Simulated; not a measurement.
# YLi, a composed functional: a self-consistent calculation at fixed positions

Program: an electronic-structure code (development build), plane waves with its own PAW datasets. The cell is a known structure type with other elements put in, then strained and with its atoms displaced. It was generated, and needn't be a real material.

## Input

Lengths are in Å, energies in eV and positions fractional. Keys for the starting density, mixing and convergence are left out.

```yaml
crystal:
  lattice:
    - [-0.002237, 2.778616, 2.77998]
    - [2.789534, -0.007714, 2.785457]
    - [2.793239, 2.787797, -0.011418]
  atoms:
    - { symbol: "Y", position: [0.969183, 0.056217, 0.967021] }
    - { symbol: Li, position: [0.4898, 0.565424, 0.479297] }
kpoints:
  mp_grid: { grid: [6, 6, 6], shift: [0.5, 0.5, 0.0] }
magnetization:
  spin_polarized: false
scf:
  occupations: { method: fermi_dirac, width: 0.0171 }
  lower_state_search: "off"
hamiltonian:
  pseudopotentials: { kind: paw }
  xc: { exchange: r2scan, correlation: pbesol }
basis:
  ecutwfc: 500
```

## Result

- Free energy: -4070.7139 eV per cell, -2035.3569 eV per atom (its zero depends on the PAW datasets)
- Energy extrapolated to zero smearing: -4070.7124 eV per cell
- Valence electrons: 14
- k-points at the start of the run: 108
- Spin: not polarised

Electrons near each atom are the smooth valence density's integral over a sphere (radii in Å: Y 1.40, Li 1.40). The spheres may overlap, only waves up to 11 Å⁻¹ are summed, and the values aren't ionic charges.

| Atom | Electrons |
|---|---|
| Y 1 | 8.80 |
| Li 2 | 2.90 |

Long-wave Fourier components of the smooth valence density, as its integral over the cell times exp(-iG·r), in electrons:

| h k l | d, Å | Re | Im |
|---|---|---|---|
| 0 0 1 | 3.230 | 3.62 | 0.91 |
| 0 1 0 | 3.224 | 3.53 | -1.19 |
| 1 0 0 | 3.216 | 3.61 | 0.95 |
| 1 1 1 | 3.213 | 3.74 | 0.65 |
| 0 1 1 | 2.792 | 6.19 | -1.14 |
| 1 1 0 | 2.788 | 6.14 | -1.31 |
| 1 0 1 | 2.787 | 5.89 | 2.12 |
| 0 1 -1 | 1.977 | 3.72 | -2.30 |
| 1 0 -1 | 1.975 | 4.36 | -0.14 |
| 1 1 2 | 1.973 | 4.27 | 0.61 |
| 1 -1 0 | 1.972 | 3.78 | 2.18 |
| 1 2 1 | 1.971 | 3.94 | -1.72 |
| 2 1 1 | 1.965 | 4.23 | 0.47 |
| 0 1 2 | 1.686 | 0.57 | 0.32 |

This state isn't known to be the ground state.
